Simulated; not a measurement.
# BiRb2NaF6, PBE: a self-consistent calculation at fixed positions

Program: an electronic-structure code (development build), plane waves with its own PAW datasets. The cell is disordered. It was generated, and needn't be a real material.

## Input

Lengths are in Å, energies in eV and positions fractional. Keys for the starting density, mixing and convergence are left out.

```yaml
crystal:
  lattice:
    - [6.31723, -0.293283, 0.701205]
    - [-0.106629, 5.843928, 0.464661]
    - [0.415955, -0.124794, 5.249755]
  atoms:
    - { symbol: Bi, position: [0.946366, 0.561218, 0.878145] }
    - { symbol: Rb, position: [0.479993, 0.633228, 0.713959] }
    - { symbol: Rb, position: [0.138037, 0.906168, 0.276252] }
    - { symbol: Na, position: [0.644611, 0.144402, 0.345965] }
    - { symbol: F, position: [0.450188, 0.469124, 0.227645] }
    - { symbol: F, position: [0.087438, 0.456958, 0.474757] }
    - { symbol: F, position: [0.353738, 0.137356, 0.814036] }
    - { symbol: F, position: [0.697525, 0.700811, 0.203021] }
    - { symbol: F, position: [0.29552, 0.287303, 0.47873] }
    - { symbol: F, position: [0.998729, 0.3389, 0.224247] }
kpoints:
  mp_grid: { grid: [3, 3, 4], shift: [0.5, 0.0, 0.5] }
magnetization:
  spin_polarized: false
scf:
  occupations: { method: fermi_dirac }
  lower_state_search: "off"
hamiltonian:
  pseudopotentials: { kind: paw }
  xc: pbe
basis:
  ecutwfc: 420
```

## Result

- Free energy: -25262.1580 eV per cell, -2526.2158 eV per atom (its zero depends on the PAW datasets)
- Energy extrapolated to zero smearing: -25262.0360 eV per cell
- Valence electrons: 84
- k-points at the start of the run: 18
- Spin: not polarised

Electrons near each atom are the smooth valence density's integral over a sphere (radii in Å: Bi 1.40, Rb 1.40, Na 1.40, F 0.96). The spheres may overlap, only waves up to 11 Å⁻¹ are summed, and the values aren't ionic charges.

| Atom | Electrons |
|---|---|
| Bi 1 | 12.72 |
| Rb 2 | 7.50 |
| Rb 3 | 7.49 |
| Na 4 | 8.18 |
| F 5 | 6.61 |
| F 6 | 6.72 |
| F 7 | 6.61 |
| F 8 | 6.66 |
| F 9 | 6.63 |
| F 10 | 6.68 |

Long-wave Fourier components of the smooth valence density, as its integral over the cell times exp(-iG·r), in electrons:

| h k l | d, Å | Re | Im |
|---|---|---|---|
| 1 0 0 | 6.234 | 2.08 | -6.94 |
| 0 1 0 | 5.842 | -21.0 | -6.52 |
| 0 0 1 | 5.161 | -4.86 | -13.4 |
| 1 0 1 | 4.416 | 11.0 | 7.41 |
| 1 -1 0 | 4.412 | 1.16 | -4.16 |
| 1 1 0 | 4.127 | -18.9 | 0.68 |
| 0 1 1 | 4.000 | -7.92 | 8.28 |
| 0 1 -1 | 3.748 | 3.48 | 12.7 |
| 1 0 -1 | 3.645 | -1.90 | 8.97 |
| 1 1 1 | 3.538 | 0.65 | -18.9 |
| 1 -1 1 | 3.508 | 6.17 | -13.9 |
| 1 -1 -1 | 3.218 | -7.77 | -5.16 |
| 2 0 0 | 3.117 | 10.3 | -1.29 |
| 1 1 -1 | 2.980 | -3.67 | 0.87 |

This state isn't known to be the ground state.
